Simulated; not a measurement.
# Na2Sc2O4, RPBE with spin-orbit coupling: a self-consistent calculation at fixed positions

Program: an electronic-structure code (development build), plane waves with its own PAW datasets. The cell is a known structure type with other elements put in, at an estimated volume, with no exact symmetry. It was generated, and needn't be a real material.

## Input

Lengths are in Å, energies in eV and positions fractional. Keys for the starting density, mixing and convergence are left out.

```yaml
crystal:
  lattice:
    - [4.48638419, 2.64111116, -0.16225227]
    - [-1.54247742, 2.72254469, -0.0388486]
    - [-0.08218615, -1.93931862, 5.39874037]
  atoms:
    - { symbol: Na, position: [0.243599, 0.735638, 0.482769] }
    - { symbol: Na, position: [0.72071, 0.372147, 0.480586] }
    - { symbol: Sc, position: [0.994069, 0.037864, 0.971702] }
    - { symbol: Sc, position: [0.491359, 0.524743, 0.072413] }
    - { symbol: O, position: [0.092023, 0.35156, 0.770563] }
    - { symbol: O, position: [0.661095, 0.825402, 0.79103] }
    - { symbol: O, position: [0.361892, 0.095149, 0.228062] }
    - { symbol: O, position: [0.844341, 0.679597, 0.192388] }
kpoints:
  mp_grid: { grid: [4, 6, 4], shift: [0.5, 0.5, 0.5] }
magnetization:
  noncollinear: true
  spin_orbit: true
scf:
  occupations: { method: fermi_dirac }
hamiltonian:
  pseudopotentials: { kind: paw_fr }
  xc: rpbe
basis:
  ecutwfc: 420
```

## Result

- Free energy: -9544.1421 eV per cell, -1193.0178 eV per atom (its zero depends on the PAW datasets)
- Energy extrapolated to zero smearing: -9544.1421 eV per cell
- Valence electrons: 64
- k-points at the start of the run: 48
- Spin: spinor wavefunctions, with every site's spin moment under 0.01 μB

Electrons near each atom are the smooth valence density's integral over a sphere (radii in Å: Na 1.40, Sc 1.40, O 0.95). The spheres may overlap, only waves up to 11 Å⁻¹ are summed, and the values aren't ionic charges.

| Atom | Electrons |
|---|---|
| Na 1 | 8.57 |
| Na 2 | 8.89 |
| Sc 3 | 10.75 |
| Sc 4 | 10.57 |
| O 5 | 5.77 |
| O 6 | 5.76 |
| O 7 | 5.87 |
| O 8 | 5.81 |

Long-wave Fourier components of the smooth valence density, as the integral over the cell of the density times exp(-iG·r), in electrons:

| h k l | d, Å | Re | Im |
|---|---|---|---|
| 0 0 1 | 5.343 | 5.84 | -3.81 |
| 1 0 0 | 5.083 | 0.15 | 1.85 |
| 1 0 -1 | 4.164 | 3.72 | -5.45 |
| 1 0 1 | 3.337 | 0.60 | 8.14 |
| 0 1 -1 | 3.022 | 3.80 | -2.64 |
| 0 1 0 | 2.983 | -4.10 | 3.27 |
| 1 1 -1 | 2.684 | -5.38 | 3.66 |
| 0 0 2 | 2.672 | 6.27 | -0.47 |
| 1 -1 0 | 2.631 | 4.64 | -2.11 |
| 1 0 -2 | 2.611 | 0.64 | -5.81 |
| 2 0 0 | 2.541 | -3.46 | -1.31 |
| 1 -1 1 | 2.518 | 5.92 | 6.74 |
| 1 1 0 | 2.518 | 6.38 | -6.42 |
| 2 0 -1 | 2.518 | 6.72 | 2.16 |

This state isn't known to be the ground state.
